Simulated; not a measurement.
# AgCo3N, PBE with spin-orbit coupling: a self-consistent calculation at fixed positions

Program: an electronic-structure code (development build), plane waves with its own PAW datasets. The cell is a known structure type with other elements put in, then strained and with its atoms displaced. It was generated, and needn't be a real material.

## Input

Lengths are in Å, energies in eV and positions fractional. Keys for the starting density, mixing and convergence are left out.

```yaml
crystal:
  lattice:
    - [3.772236, -0.075624, -0.076848]
    - [-0.075624, 3.59188, 0.093756]
    - [-0.076848, 0.093756, 3.729141]
  atoms:
    - { symbol: Ag, position: [0.03903, 0.997839, 0.997102] }
    - { symbol: Co, position: [0.979105, 0.481372, 0.52156], spin: 3, spin_axis: [-0.0206, 0.02513, 0.99947] }
    - { symbol: Co, position: [0.539184, 0.00122, 0.511021], spin: 3, spin_axis: [-0.0206, 0.02513, 0.99947] }
    - { symbol: Co, position: [0.461631, 0.457797, 0.958237], spin: 3, spin_axis: [-0.0206, 0.02513, 0.99947] }
    - { symbol: "N", position: [0.481191, 0.515935, 0.466813] }
kpoints:
  mp_grid: { grid: [5, 5, 5], shift: [0.5, 0.0, 0.5] }
magnetization:
  noncollinear: true
  spin_orbit: true
scf:
  occupations: { method: gaussian, width: 0.0236 }
hamiltonian:
  pseudopotentials: { kind: paw_fr }
  xc: pbe
basis:
  ecutwfc: 420
```

## Result

- Free energy: -23354.1461 eV per cell, -4670.8292 eV per atom (its zero depends on the PAW datasets)
- Energy extrapolated to zero smearing: -23354.1454 eV per cell
- Valence electrons: 75
- k-points at the start of the run: 125
- Spin: spinor wavefunctions
- Total spin moment of the cell: about (0.7, 2.1, 3.1) μB

Electrons near each atom are the smooth valence density's integral over a sphere (radii in Å: Ag 1.40, Co 1.39, N 1.02). The spheres may overlap, only waves up to 11 Å⁻¹ are summed, and the values aren't ionic charges. The spin moments are the program's own, under a smooth weight round each atom that overlaps its neighbours', so an atom can show some of a neighbour's spin and they needn't add up to the total.

| Atom | Electrons | Spin moment (x, y, z), μB |
|---|---|---|
| Ag 1 | 18.63 | 0.01, 0.04, 0.05 |
| Co 2 | 17.48 | 0.25, 0.72, 1.04 |
| Co 3 | 17.80 | 0.20, 0.63, 0.92 |
| Co 4 | 17.68 | 0.19, 0.71, 1.01 |
| N 5 | 5.33 | 0.08, 0.24, 0.35 |

Long-wave Fourier components of the smooth valence density, as its integral over the cell times exp(-iG·r), in electrons:

| h k l | d, Å | Re | Im |
|---|---|---|---|
| 1 0 0 | 3.768 | -2.90 | -2.07 |
| 0 0 1 | 3.723 | -3.43 | 5.93 |
| 0 1 0 | 3.586 | -2.61 | -4.73 |
| 1 0 -1 | 2.702 | 2.53 | -8.30 |
| 1 -1 0 | 2.651 | 2.47 | 0.08 |
| 0 1 1 | 2.650 | 4.21 | -4.58 |
| 1 0 1 | 2.598 | 2.91 | -10.8 |
| 1 1 0 | 2.548 | 1.34 | 3.14 |
| 0 1 -1 | 2.521 | 1.80 | 1.19 |
| 1 -1 -1 | 2.228 | 37.3 | -5.79 |
| 1 1 1 | 2.111 | 33.1 | 2.51 |
| 1 -1 1 | 2.096 | 35.6 | -4.91 |
| 1 1 -1 | 2.094 | 35.0 | 2.54 |
| 2 0 0 | 1.884 | 33.3 | -0.86 |

This state isn't known to be the ground state.
